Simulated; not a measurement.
# O8Zn2Ag4Ge2, PBE: a self-consistent calculation at fixed positions

Program: an electronic-structure code (development build), plane waves with its own PAW datasets. The cell is strained, with displaced atoms. It was generated, and needn't be a real material.

## Input

Lengths are in Å, energies in eV and positions fractional. Keys for the starting density, mixing and convergence are left out.

```yaml
crystal:
  lattice:
    - [7.074039, -4.7e-05, -0.057991]
    - [-3.7e-05, 5.749421, 0.1131]
    - [-0.02132, 0.110895, 5.581422]
  atoms:
    - { symbol: O, position: [0.26486, 0.774497, 0.339407] }
    - { symbol: O, position: [0.761786, 0.22724, 0.835961] }
    - { symbol: Zn, position: [0.010758, 0.186665, 0.015416] }
    - { symbol: Zn, position: [0.511911, 0.809252, 0.499297] }
    - { symbol: O, position: [0.736328, 0.640864, 0.432017] }
    - { symbol: O, position: [0.236942, 0.364796, 0.927634] }
    - { symbol: O, position: [0.543034, 0.102185, 0.392079] }
    - { symbol: O, position: [0.047769, 0.890144, 0.884753] }
    - { symbol: Ag, position: [0.749712, 0.700407, 0.000736] }
    - { symbol: Ag, position: [0.242571, 0.308729, 0.489696] }
    - { symbol: Ge, position: [0.266682, 0.677832, 0.002032] }
    - { symbol: Ge, position: [0.763442, 0.315009, 0.496689] }
    - { symbol: O, position: [0.928467, 0.174647, 0.337534] }
    - { symbol: O, position: [0.425631, 0.833713, 0.838413] }
    - { symbol: Ag, position: [0.504263, 0.190371, 0.012548] }
    - { symbol: Ag, position: [0.010179, 0.805521, 0.50972] }
kpoints:
  mp_grid: { grid: [3, 3, 3], shift: [0.0, 0.0, 0.5] }
magnetization:
  spin_polarized: false
scf:
  occupations: { method: fermi_dirac }
  lower_state_search: "off"
hamiltonian:
  pseudopotentials: { kind: paw }
  xc: pbe
basis:
  ecutwfc: 420
```

## Result

- Free energy: -50121.9219 eV per cell, -3132.6201 eV per atom (its zero depends on the PAW datasets)
- Energy extrapolated to zero smearing: -50121.8956 eV per cell
- Valence electrons: 176
- k-points at the start of the run: 14
- Spin: not polarised

Electrons near each atom are the smooth valence density's integral over a sphere (radii in Å: O 0.95, Zn 1.40, Ag 1.40, Ge 1.40). The spheres may overlap, only waves up to 11 Å⁻¹ are summed, and the values aren't ionic charges.

| Atom | Electrons |
|---|---|
| O 1 | 5.62 |
| O 2 | 5.61 |
| Zn 3 | 11.94 |
| Zn 4 | 12.21 |
| O 5 | 5.64 |
| O 6 | 5.64 |
| O 7 | 5.66 |
| O 8 | 5.61 |
| Ag 9 | 17.81 |
| Ag 10 | 17.79 |
| Ge 11 | 13.93 |
| Ge 12 | 13.88 |
| O 13 | 5.77 |
| O 14 | 5.75 |
| Ag 15 | 18.15 |
| Ag 16 | 18.17 |

Long-wave Fourier components of the smooth valence density, as the integral over the cell of the density times exp(-iG·r), in electrons:

| h k l | d, Å | Re | Im |
|---|---|---|---|
| 1 0 0 | 7.074 | 0.35 | -0.77 |
| 0 1 0 | 5.746 | 7.16 | 0.55 |
| 0 0 1 | 5.578 | -0.32 | -2.50 |
| 1 1 0 | 4.461 | -1.11 | 5.56 |
| 1 -1 0 | 4.459 | -0.26 | -3.62 |
| 1 0 -1 | 4.406 | -10.7 | -0.98 |
| 1 0 1 | 4.355 | -9.42 | 0.65 |
| 0 1 1 | 4.084 | -2.82 | -0.38 |
| 0 1 -1 | 3.925 | 4.14 | -0.57 |
| 1 -1 -1 | 3.550 | 1.13 | 1.63 |
| 2 0 0 | 3.537 | -7.38 | -0.13 |
| 1 1 1 | 3.524 | -1.28 | 5.68 |
| 1 1 -1 | 3.445 | 1.76 | 1.11 |
| 1 -1 1 | 3.420 | 2.44 | 2.82 |

This state isn't known to be the ground state.
